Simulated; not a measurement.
# Fe2Cl2O2, PBE +U: a self-consistent calculation at fixed positions

Program: an electronic-structure code (development build), plane waves with its own PAW datasets. The cell is a crystal's, with a point defect. It was generated, and needn't be a real material.

## Input

Lengths are in Å, energies in eV and positions fractional. Keys for the starting density, mixing and convergence are left out.

```yaml
crystal:
  lattice:
    - [3.775479, -0.014495, -0.000854]
    - [-0.030729, 7.981501, -0.007443]
    - [-0.000752, -0.003089, 3.336588]
  atoms:
    - { symbol: Fe, position: [0.977215, 0.090933, 0.493592], spin: 4.0 }
    - { symbol: Cl, position: [0.488618, 0.901578, 0.996247], spin: 0.0 }
    - { symbol: O, position: [0.992137, 0.918534, 0.005422], spin: 0.0 }
    - { symbol: O, position: [0.534019, 0.065521, 0.477288], spin: 0.0 }
    - { symbol: Cl, position: [0.013029, 0.309092, 0.022817], spin: 0.0 }
    - { symbol: Fe, position: [0.503394, 0.693896, 0.504514], spin: -4.0 }
kpoints:
  mp_grid: { grid: [5, 3, 5], shift: [0.5, 0.5, 0.5] }
magnetization:
  spin_polarized: true
scf:
  occupations: { method: fermi_dirac }
hamiltonian:
  pseudopotentials: { kind: paw }
  xc: pbe
  hubbard:
    projectors: all-electron-ortho-atomic
    sites: [{ species: Fe, l: d, u_eff: 6.54 }]
basis:
  ecutwfc: 420
```

## Result

- Free energy: -12243.1807 eV per cell, -2040.5301 eV per atom (its zero depends on the PAW datasets)
- Energy extrapolated to zero smearing: -12243.1591 eV per cell
- Valence electrons: 58
- k-points at the start of the run: 38
- Spin: collinear
- Total spin moment of the cell: about -5.6 μB

Electrons near each atom are the smooth valence density's integral over a sphere (radii in Å: Fe 1.40, Cl 1.28, O 0.95). The spheres may overlap, only waves up to 11 Å⁻¹ are summed, and the values aren't ionic charges. The spin moments are the program's own, from other spheres that don't overlap.

| Atom | Electrons | Spin moment, μB |
|---|---|---|
| Fe 1 | 16.20 | -2.81 |
| Cl 2 | 6.58 | 0.20 |
| O 3 | 5.65 | 0.05 |
| O 4 | 5.73 | 0.39 |
| Cl 5 | 6.24 | 0.02 |
| Fe 6 | 15.14 | -2.61 |

Long-wave Fourier components of the smooth valence density, as the integral over the cell of the density times exp(-iG·r), in electrons:

| h k l | d, Å | Re | Im |
|---|---|---|---|
| 0 1 0 | 7.981 | 20.5 | 4.13 |
| 0 2 0 | 3.991 | -0.76 | -11.7 |
| 1 0 0 | 3.775 | -0.04 | 2.71 |
| 1 -1 0 | 3.423 | 8.54 | 22.3 |
| 1 1 0 | 3.403 | 10.2 | -17.4 |
| 0 0 1 | 3.337 | -16.0 | -1.46 |
| 0 1 -1 | 3.080 | -3.07 | -1.12 |
| 0 1 1 | 3.076 | -5.65 | -3.01 |
| 1 -2 0 | 2.753 | 6.69 | -1.82 |
| 1 2 0 | 2.732 | 11.5 | 4.39 |
| 0 3 0 | 2.660 | 11.1 | -11.8 |
| 0 2 -1 | 2.562 | 2.19 | 26.9 |
| 0 2 1 | 2.557 | 1.58 | 25.8 |
| 1 0 -1 | 2.501 | 7.80 | -1.97 |

This state isn't known to be the ground state.
